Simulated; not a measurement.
# H8Ba4Ga8W2Mg2, r2SCAN: a self-consistent calculation at fixed positions

Program: an electronic-structure code (development build), plane waves with its own PAW datasets. The cell is a stack of two films. It was generated, and needn't be a real material.

## Input

Lengths are in Å, energies in eV and positions fractional. Keys for the starting density, mixing and convergence are left out.

```yaml
crystal:
  lattice:
    - [4.632639, -0.018572, 0.085418]
    - [0.03406, -5.022312, 0.026711]
    - [0.40415, -0.117357, 21.884917]
  atoms:
    - { symbol: H, position: [0.968117, 0.01158, 0.090466] }
    - { symbol: H, position: [0.434704, 0.010552, 0.264806] }
    - { symbol: H, position: [0.953126, 0.007003, 0.441403] }
    - { symbol: H, position: [0.424769, 0.00821, 0.618179] }
    - { symbol: H, position: [0.459504, 0.776107, 0.141456] }
    - { symbol: H, position: [0.948066, 0.75559, 0.323192] }
    - { symbol: H, position: [0.44946, 0.787225, 0.506632] }
    - { symbol: H, position: [0.978955, 0.789182, 0.676988] }
    - { symbol: Ba, position: [0.493488, 0.910668, 0.031813] }
    - { symbol: Ba, position: [0.959954, 0.872096, 0.209061] }
    - { symbol: Ba, position: [0.475998, 0.895981, 0.384318] }
    - { symbol: Ba, position: [0.943078, 0.866786, 0.560278] }
    - { symbol: Ga, position: [0.946186, 0.341503, 0.091033] }
    - { symbol: Ga, position: [0.463613, 0.36591, 0.26765] }
    - { symbol: Ga, position: [0.958755, 0.351796, 0.440082] }
    - { symbol: Ga, position: [0.474294, 0.325922, 0.618738] }
    - { symbol: Ga, position: [0.478686, 0.408122, 0.145464] }
    - { symbol: Ga, position: [0.966425, 0.420756, 0.323534] }
    - { symbol: Ga, position: [0.462324, 0.412438, 0.502927] }
    - { symbol: Ga, position: [0.974012, 0.398627, 0.676865] }
    - { symbol: W, position: [0.515113, 0.290176, 0.954195] }
    - { symbol: W, position: [0.52579, 0.786515, 0.857517] }
    - { symbol: Mg, position: [0.042207, 0.265943, 0.819573] }
    - { symbol: Mg, position: [0.022479, 0.767199, 0.728007] }
kpoints:
  mp_grid: { grid: [4, 4, 1], shift: [0.5, 0.5, 0.5] }
magnetization:
  spin_polarized: false
scf:
  occupations: { method: fermi_dirac }
  lower_state_search: "off"
hamiltonian:
  pseudopotentials: { kind: paw }
  xc: r2scan
basis:
  ecutwfc: 500
```

## Result

- Free energy: -78945.6371 eV per cell, -3289.4015 eV per atom (its zero depends on the PAW datasets)
- Energy extrapolated to zero smearing: -78945.4910 eV per cell
- Valence electrons: 200
- k-points at the start of the run: 8
- Spin: not polarised

Electrons near each atom are the smooth valence density's integral over a sphere (radii in Å: H 0.66, Ba 1.40, Ga 1.40, W 1.40, Mg 1.40). The spheres may overlap, only waves up to 11 Å⁻¹ are summed, and the values aren't ionic charges.

| Atom | Electrons |
|---|---|
| H 1 | 0.69 |
| H 2 | 0.66 |
| H 3 | 0.67 |
| H 4 | 0.68 |
| H 5 | 0.65 |
| H 6 | 0.69 |
| H 7 | 0.65 |
| H 8 | 0.92 |
| Ba 9 | 7.55 |
| Ba 10 | 7.35 |
| Ba 11 | 7.35 |
| Ba 12 | 7.36 |
| Ga 13 | 12.04 |
| Ga 14 | 12.07 |
| Ga 15 | 12.10 |
| Ga 16 | 12.16 |
| Ga 17 | 12.03 |
| Ga 18 | 12.17 |
| Ga 19 | 12.01 |
| Ga 20 | 12.07 |
| W 21 | 12.07 |
| W 22 | 11.74 |
| Mg 23 | 8.62 |
| Mg 24 | 9.63 |

Long-wave Fourier components of the smooth valence density, as its integral over the cell times exp(-iG·r), in electrons:

| h k l | d, Å | Re | Im |
|---|---|---|---|
| 0 0 1 | 21.873 | -10.3 | -8.42 |
| 0 0 2 | 10.936 | -1.91 | -7.53 |
| 0 0 3 | 7.291 | -0.52 | -0.41 |
| 0 0 4 | 5.468 | -11.1 | -1.80 |
| 0 1 0 | 5.022 | -40.0 | -40.8 |
| 0 1 1 | 4.906 | 1.16 | 14.8 |
| 0 1 -1 | 4.883 | 26.9 | -6.70 |
| 1 0 0 | 4.630 | -5.43 | 3.61 |
| 0 1 2 | 4.582 | -3.85 | -1.28 |
| 1 0 1 | 4.564 | -14.0 | 10.6 |
| 0 1 -2 | 4.546 | 14.8 | -20.5 |
| 1 0 -1 | 4.496 | -19.1 | -6.33 |
| 0 0 5 | 4.375 | -18.9 | -14.4 |
| 1 0 2 | 4.321 | -25.5 | 1.28 |

This state isn't known to be the ground state.
